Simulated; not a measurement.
# PdPb2, a composed functional: a self-consistent calculation at fixed positions

Program: an electronic-structure code (development build), plane waves with its own PAW datasets. The cell is a known structure type with other elements put in, at an estimated volume. It was generated, and needn't be a real material.

## Input

Lengths are in Å, energies in eV and positions fractional. Keys for the starting density, mixing and convergence are left out.

```yaml
crystal:
  lattice:
    - [0.0, 3.325229, 0.0]
    - [3.325229, 0.0, 0.0]
    - [1.662615, 1.662615, -6.420501]
  atoms:
    - { symbol: Pd, position: [0.0, 0.0, 0.0] }
    - { symbol: Pb, position: [0.363, 0.363, 0.274] }
    - { symbol: Pb, position: [0.637, 0.637, 0.726] }
kpoints:
  mp_grid: { grid: [6, 6, 3], shift: [0.5, 0.5, 0.5] }
magnetization:
  spin_polarized: false
scf:
  occupations: { method: fermi_dirac, width: 0.1156 }
  lower_state_search: "off"
hamiltonian:
  pseudopotentials: { kind: paw }
  xc: { exchange: { slater: 0.73, b88: 0.27 }, correlation: pbe }
basis:
  ecutwfc: 420
```

## Result

- Free energy: -30097.8292 eV per cell, -10032.6097 eV per atom (its zero depends on the PAW datasets)
- Energy extrapolated to zero smearing: -30097.7918 eV per cell
- Valence electrons: 46
- k-points at the start of the run: 33
- Spin: not polarised

Electrons near each atom are the smooth valence density's integral over a sphere (radii in Å: Pd 1.40, Pb 1.40). The spheres may overlap, only waves up to 11 Å⁻¹ are summed, and the values aren't ionic charges.

| Atom | Electrons |
|---|---|
| Pd 1 | 17.25 |
| Pb 2 | 12.02 |
| Pb 3 | 12.02 |

Long-wave Fourier components of the smooth valence density, as the integral over the cell of the density times exp(-iG·r), in electrons:

| h k l | d, Å | Re | Im |
|---|---|---|---|
| 0 0 1 | 6.420 | 12.7 | 0.00 |
| 0 1 0 | 3.219 | 1.87 | 0.00 |
| 1 0 0 | 3.219 | 1.87 | 0.00 |
| 0 1 1 | 3.219 | 1.87 | 0.00 |
| 1 0 1 | 3.219 | 1.87 | 0.00 |
| 0 0 2 | 3.210 | -2.94 | 0.00 |
| 0 1 2 | 2.626 | 21.1 | 0.00 |
| 0 1 -1 | 2.626 | 21.1 | 0.00 |
| 1 0 2 | 2.626 | 21.1 | 0.00 |
| 1 0 -1 | 2.626 | 21.1 | 0.00 |
| 1 1 1 | 2.351 | 20.2 | 0.00 |
| 1 -1 0 | 2.351 | 20.2 | 0.00 |
| 1 1 0 | 2.208 | 6.90 | 0.00 |
| 1 -1 1 | 2.208 | 6.90 | 0.00 |

This state isn't known to be the ground state.
